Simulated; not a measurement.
# OsF2, a composed functional: a self-consistent calculation at fixed positions

Program: an electronic-structure code (development build), plane waves with its own PAW datasets. The cell is a known structure type with other elements put in, at an estimated volume. It was generated, and needn't be a real material.

## Input

Lengths are in Å, energies in eV and positions fractional. Keys for the starting density, mixing and convergence are left out.

```yaml
crystal:
  lattice:
    - [0.0, 2.55950232, 2.55950232]
    - [2.55950232, 0.0, 2.55950232]
    - [2.55950232, 2.55950232, 0.0]
  atoms:
    - { symbol: Os, position: [0.0, 0.0, 0.0] }
    - { symbol: F, position: [0.25, 0.25, 0.25] }
    - { symbol: F, position: [0.75, 0.75, 0.75] }
kpoints:
  mp_grid: { grid: [6, 6, 6], shift: [0.0, 0.0, 0.0] }
magnetization:
  spin_polarized: false
scf:
  occupations: { method: gaussian, width: 0.0496 }
  lower_state_search: "off"
hamiltonian:
  pseudopotentials: { kind: paw }
  xc: { exchange: { pbe: 0.28, rpw86: 0.72 }, correlation: pbe }
basis:
  ecutwfc: 420
```

## Result

- Free energy: -13059.6712 eV per cell, -4353.2237 eV per atom (its zero depends on the PAW datasets)
- Energy extrapolated to zero smearing: -13059.6707 eV per cell
- Valence electrons: 30
- k-points at the start of the run: 16
- Spin: not polarised

Electrons near each atom are the smooth valence density's integral over a sphere (radii in Å: Os 1.40, F 0.96). The spheres may overlap, only waves up to 11 Å⁻¹ are summed, and the values aren't ionic charges.

| Atom | Electrons |
|---|---|
| Os 1 | 14.64 |
| F 2 | 6.73 |
| F 3 | 6.73 |

Long-wave Fourier components of the smooth valence density, as its integral over the cell times exp(-iG·r), in electrons:

| h k l | d, Å | Re | Im |
|---|---|---|---|
| 0 0 1 | 2.955 | 8.94 | 0.00 |
| 0 1 0 | 2.955 | 8.94 | 0.00 |
| 1 0 0 | 2.955 | 8.94 | 0.00 |
| 1 1 1 | 2.955 | 8.94 | 0.00 |
| 0 1 1 | 2.559 | -2.11 | 0.00 |
| 1 0 1 | 2.559 | -2.11 | 0.00 |
| 1 1 0 | 2.559 | -2.11 | 0.00 |
| 0 1 -1 | 1.810 | 11.3 | 0.00 |
| 1 0 -1 | 1.810 | 11.3 | 0.00 |
| 1 1 2 | 1.810 | 11.3 | 0.00 |
| 1 2 1 | 1.810 | 11.3 | 0.00 |
| 1 -1 0 | 1.810 | 11.3 | 0.00 |
| 2 1 1 | 1.810 | 11.3 | 0.00 |
| 0 1 2 | 1.543 | 2.90 | 0.00 |

This state isn't known to be the ground state.
